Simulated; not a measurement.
# I2O4Sr2Bi2, a composed functional: a self-consistent calculation at fixed positions

Program: an electronic-structure code (development build), plane waves with its own PAW datasets. The cell matches entry 1533335 of the Crystallography Open Database, at 0.979 times its volume per atom.

## Input

Lengths are in Å, energies in eV and positions fractional. Keys for the starting density, mixing and convergence are left out.

```yaml
crystal:
  lattice:
    - [5.830218, 0.0, 0.0]
    - [2.915109, -6.718705, 0.0]
    - [0.0, 0.0, -5.695193]
  atoms:
    - { symbol: I, position: [0.7445, 0.511, 0.75] }
    - { symbol: I, position: [0.2555, 0.489, 0.25] }
    - { symbol: O, position: [0.247, 0.0, 0.0] }
    - { symbol: O, position: [0.753, 0.0, 0.5] }
    - { symbol: O, position: [0.753, 0.0, 0.0] }
    - { symbol: O, position: [0.247, 0.0, 0.5] }
    - { symbol: Sr, position: [0.405, 0.19, 0.75] }
    - { symbol: Sr, position: [0.595, 0.81, 0.25] }
    - { symbol: Bi, position: [0.0739, 0.8522, 0.75] }
    - { symbol: Bi, position: [0.9261, 0.1478, 0.25] }
kpoints:
  mp_grid: { grid: [2, 2, 2], shift: [0, 0, 0] }
magnetization:
  spin_polarized: false
scf:
  occupations: { method: fermi_dirac }
hamiltonian:
  pseudopotentials: { kind: paw }
  xc: { exchange: pbe, correlation: pbe, exx: { coeff: 0.21 } }
basis:
  ecutwfc: 420
```

## Result

The hybrid ran on the mesh above. Its free energy and density were then corrected to a 4×3×3 mesh, by adding the change that a PBE run showed between the two meshes.

- Free energy: -49196.1182 eV per cell, -4919.6118 eV per atom (its zero depends on the PAW datasets)
- Valence electrons: 108
- k-points at the start of the run: 6
- Spin: not polarised

Electrons near each atom are the smooth valence density's integral over a sphere (radii in Å: I 1.40, O 0.95, Sr 1.40, Bi 1.40). The spheres may overlap, only waves up to 11 Å⁻¹ are summed, and the values aren't ionic charges.

| Atom | Electrons |
|---|---|
| I 1 | 15.16 |
| I 2 | 15.16 |
| O 3 | 5.70 |
| O 4 | 5.70 |
| O 5 | 5.70 |
| O 6 | 5.70 |
| Sr 7 | 8.13 |
| Sr 8 | 8.13 |
| Bi 9 | 12.69 |
| Bi 10 | 12.69 |

Long-wave Fourier components of the smooth valence density, as its integral over the cell times exp(-iG·r), in electrons:

| h k l | d, Å | Re | Im |
|---|---|---|---|
| 0 1 0 | 6.719 | 14.2 | 0.00 |
| 1 0 0 | 5.348 | 8.05 | 0.00 |
| 1 1 0 | 5.348 | 8.05 | 0.00 |
| 0 1 1 | 4.344 | -6.52 | 0.00 |
| 0 1 -1 | 4.344 | 6.52 | 0.00 |
| 1 0 1 | 3.899 | -8.98 | 0.00 |
| 1 0 -1 | 3.899 | 8.98 | 0.00 |
| 1 1 1 | 3.899 | 8.98 | 0.00 |
| 1 1 -1 | 3.899 | -8.98 | 0.00 |
| 1 2 0 | 3.552 | 8.20 | 0.00 |
| 1 -1 0 | 3.552 | 8.20 | 0.00 |
| 0 2 0 | 3.359 | 28.7 | 0.00 |
| 1 2 1 | 3.014 | -45.0 | 0.00 |
| 1 2 -1 | 3.014 | 45.0 | 0.00 |

This state isn't known to be the ground state.
